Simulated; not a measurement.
# Ba2MnTeO6, PBE +U: a self-consistent calculation at fixed positions

Program: an electronic-structure code (development build), plane waves with its own PAW datasets. The cell is strained, with displaced atoms. It was generated, and needn't be a real material.

## Input

Lengths are in Å, energies in eV and positions fractional. Keys for the starting density, mixing and convergence are left out.

```yaml
crystal:
  lattice:
    - [-0.0042, 4.127211, 4.119911]
    - [4.137776, -0.016201, 4.131912]
    - [4.126888, 4.128324, -0.005313]
  atoms:
    - { symbol: Ba, position: [0.261663, 0.240328, 0.254453] }
    - { symbol: Ba, position: [0.73509, 0.753686, 0.749091] }
    - { symbol: Mn, position: [0.005287, 0.013207, 0.989627] }
    - { symbol: Te, position: [0.502041, 0.509956, 0.490204] }
    - { symbol: O, position: [0.73451, 0.27046, 0.259475] }
    - { symbol: O, position: [0.257774, 0.745452, 0.253857] }
    - { symbol: O, position: [0.263582, 0.731241, 0.755444] }
    - { symbol: O, position: [0.733599, 0.261276, 0.736081] }
    - { symbol: O, position: [0.267064, 0.264113, 0.723757] }
    - { symbol: O, position: [0.729308, 0.743492, 0.268727] }
kpoints:
  mp_grid: { grid: [4, 4, 4], shift: [0.5, 0.5, 0.0] }
magnetization:
  spin_polarized: true
scf:
  occupations: { method: fermi_dirac }
hamiltonian:
  pseudopotentials: { kind: paw }
  xc: pbe
  hubbard:
    projectors: all-electron-ortho-atomic
    sites:
      - { species: Mn, l: d, u_eff: 3.27 }
      - { species: O, l: p, u_eff: 0.0 }
    v: [{ species: [Mn, O], l: [d, p], v: 0.99, r_cut: 2.541 }]
basis:
  ecutwfc: 420
```

## Result

- Free energy: -26186.8868 eV per cell, -2618.6887 eV per atom (its zero depends on the PAW datasets)
- Energy extrapolated to zero smearing: -26186.8864 eV per cell
- Valence electrons: 87
- k-points at the start of the run: 32
- Spin: collinear
- Total spin moment of the cell: about 5.0 μB

Electrons near each atom are the smooth valence density's integral over a sphere (radii in Å: Ba 1.40, Mn 1.40, Te 1.40, O 0.95). The spheres may overlap, only waves up to 11 Å⁻¹ are summed, and the values aren't ionic charges. The spin moments are the program's own, from other spheres that don't overlap.

| Atom | Electrons | Spin moment, μB |
|---|---|---|
| Ba 1 | 7.39 | 0.00 |
| Ba 2 | 7.39 | 0.00 |
| Mn 3 | 14.15 | 4.09 |
| Te 4 | 15.07 | 0.03 |
| O 5 | 5.73 | 0.04 |
| O 6 | 5.70 | 0.04 |
| O 7 | 5.69 | 0.04 |
| O 8 | 5.71 | 0.04 |
| O 9 | 5.71 | 0.04 |
| O 10 | 5.74 | 0.03 |

Long-wave Fourier components of the smooth valence density, as the integral over the cell of the density times exp(-iG·r), in electrons:

| h k l | d, Å | Re | Im |
|---|---|---|---|
| 0 1 0 | 4.787 | -1.79 | -0.25 |
| 0 0 1 | 4.771 | -2.19 | 0.05 |
| 1 0 0 | 4.769 | -3.86 | -0.33 |
| 1 1 1 | 4.762 | -0.82 | -0.47 |
| 1 0 1 | 4.136 | 23.0 | 0.27 |
| 0 1 1 | 4.134 | 23.0 | 0.35 |
| 1 1 0 | 4.128 | 23.0 | -2.36 |
| 1 -1 0 | 2.929 | 16.9 | 0.68 |
| 0 1 -1 | 2.928 | 16.7 | -1.17 |
| 1 2 1 | 2.924 | 16.7 | -1.10 |
| 1 0 -1 | 2.919 | 16.9 | -1.94 |
| 1 1 2 | 2.919 | 16.7 | 1.14 |
| 2 1 1 | 2.916 | 16.7 | -2.05 |
| 1 -1 1 | 2.499 | -0.08 | 0.33 |

This state isn't known to be the ground state.
